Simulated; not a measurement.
# CCl4, PBE: a self-consistent calculation at fixed positions

Program: an electronic-structure code (development build), plane waves with its own PAW datasets. The system is an isolated atom, molecule or cluster in a periodic box.

## Input

Lengths are in Å, energies in eV and positions fractional. Keys for the starting density, mixing and convergence are left out.

```yaml
crystal:
  lattice:
    - [13.933699, 0.0, 0.0]
    - [0.0, 13.8732, 0.0]
    - [0.0, 0.0, 13.825861]
  atoms:
    - { symbol: C, position: [0.488883099, 0.510496419, 0.493505191] }
    - { symbol: Cl, position: [0.59859789, 0.559913676, 0.527834841] }
    - { symbol: Cl, position: [0.433606134, 0.596847409, 0.404532958] }
    - { symbol: Cl, position: [0.40140211, 0.511670726, 0.595467042] }
    - { symbol: Cl, position: [0.501965849, 0.403152591, 0.441833139] }
kpoints:
  mp_grid: { grid: [1, 1, 1], shift: [0.0, 0.0, 0.0] }
magnetization:
  spin_polarized: false
scf:
  occupations: { method: fixed }
  lower_state_search: "off"
hamiltonian:
  pseudopotentials: { kind: paw }
  xc: pbe
basis:
  ecutwfc: 420
```

## Result

- Free energy: -4569.3611 eV per cell, -913.8722 eV per atom (its zero depends on the PAW datasets)
- Valence electrons: 32
- k-points at the start of the run: 1
- Spin: not polarised

Electrons near each atom are the smooth valence density's integral over a sphere (radii in Å: C 1.06, Cl 1.28). The spheres may overlap, only waves up to 11 Å⁻¹ are summed, and the values aren't ionic charges.

| Atom | Electrons |
|---|---|
| C 1 | 4.16 |
| Cl 2 | 6.36 |
| Cl 3 | 6.23 |
| Cl 4 | 6.23 |
| Cl 5 | 6.46 |

Long-wave Fourier components of the smooth valence density, as its integral over the cell times exp(-iG·r), in electrons:

| h k l | d, Å | Re | Im |
|---|---|---|---|
| 1 0 0 | 13.934 | -27.8 | -2.97 |
| 0 1 0 | 13.873 | -28.0 | 3.29 |
| 0 0 1 | 13.826 | -28.0 | -1.39 |
| 1 1 0 | 9.831 | 24.7 | 0.32 |
| 1 -1 0 | 9.831 | 23.8 | 5.00 |
| 1 0 1 | 9.814 | 24.4 | 3.73 |
| 1 0 -1 | 9.814 | 24.4 | -0.07 |
| 0 1 1 | 9.793 | 24.6 | -2.27 |
| 0 1 -1 | 9.793 | 24.4 | -3.02 |
| 1 1 1 | 8.012 | -21.8 | -1.65 |
| 1 1 -1 | 8.012 | -21.1 | 2.04 |
| 1 -1 1 | 8.012 | -21.3 | -3.49 |
| 1 -1 -1 | 8.012 | -20.9 | -3.42 |
| 2 0 0 | 6.967 | 17.7 | 4.90 |

This state isn't known to be the ground state.
